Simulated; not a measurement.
# Cu2S2, PBE +U: a self-consistent calculation at fixed positions

Program: an electronic-structure code (development build), plane waves with its own PAW datasets. The cell is a known structure type with other elements put in, at an estimated volume. It was generated, and needn't be a real material.

## Input

Lengths are in Å, energies in eV and positions fractional. Keys for the starting density, mixing and convergence are left out.

```yaml
crystal:
  lattice:
    - [2.57575325, 5.15150651, 2.57575325]
    - [2.57575325, 0.0, 2.57575325]
    - [-2.57575325, 0.0, 2.57575325]
  atoms:
    - { symbol: Cu, position: [0.0, 0.0, 0.0] }
    - { symbol: Cu, position: [0.5, 0.0, 0.5] }
    - { symbol: S, position: [0.0, 0.5, 0.5] }
    - { symbol: S, position: [0.5, 0.5, 0.0] }
kpoints:
  mp_grid: { grid: [4, 6, 5], shift: [0.0, 0.5, 0.5] }
magnetization:
  spin_polarized: false
scf:
  occupations: { method: gaussian, width: 0.0425 }
hamiltonian:
  pseudopotentials: { kind: paw }
  xc: pbe
  hubbard:
    projectors: atomic
    sites: [{ species: Cu, l: d, u: 5.84, j: 0.84 }]
basis:
  ecutwfc: 420
```

## Result

- Free energy: -15053.2586 eV per cell, -3763.3146 eV per atom (its zero depends on the PAW datasets)
- Energy extrapolated to zero smearing: -15053.2563 eV per cell
- Valence electrons: 50
- k-points at the start of the run: 36
- Spin: not polarised

Electrons near each atom are the smooth valence density's integral over a sphere (radii in Å: Cu 1.40, S 1.32). The spheres may overlap, only waves up to 11 Å⁻¹ are summed, and the values aren't ionic charges.

| Atom | Electrons |
|---|---|
| Cu 1 | 18.24 |
| Cu 2 | 18.24 |
| S 3 | 5.19 |
| S 4 | 5.19 |

Eigenvalues of the Hubbard occupation matrices (for one spin):

- Cu 1 3d: 0.96 0.96 1.00 1.00 1.00
- Cu 2 3d: 0.96 0.96 1.00 1.00 1.00

Long-wave Fourier components of the smooth valence density, as its integral over the cell times exp(-iG·r), in electrons:

| h k l | d, Å | Re | Im |
|---|---|---|---|
| 0 1 0 | 2.974 | 23.9 | 0.00 |
| 1 0 1 | 2.974 | 23.9 | 0.00 |
| 1 0 -1 | 2.974 | 23.9 | 0.00 |
| 2 1 0 | 2.974 | 23.9 | 0.00 |
| 2 0 0 | 2.576 | 30.7 | 0.00 |
| 1 1 1 | 2.576 | 30.7 | 0.00 |
| 1 1 -1 | 2.576 | 30.7 | 0.00 |
| 1 -1 1 | 1.821 | 22.1 | 0.00 |
| 1 -1 -1 | 1.821 | 22.1 | 0.00 |
| 3 1 1 | 1.821 | 22.1 | 0.00 |
| 3 1 -1 | 1.821 | 22.1 | 0.00 |
| 0 0 2 | 1.821 | 22.1 | 0.00 |
| 2 2 0 | 1.821 | 22.1 | 0.00 |
| 2 -1 0 | 1.553 | 18.0 | 0.00 |

This state isn't known to be the ground state.
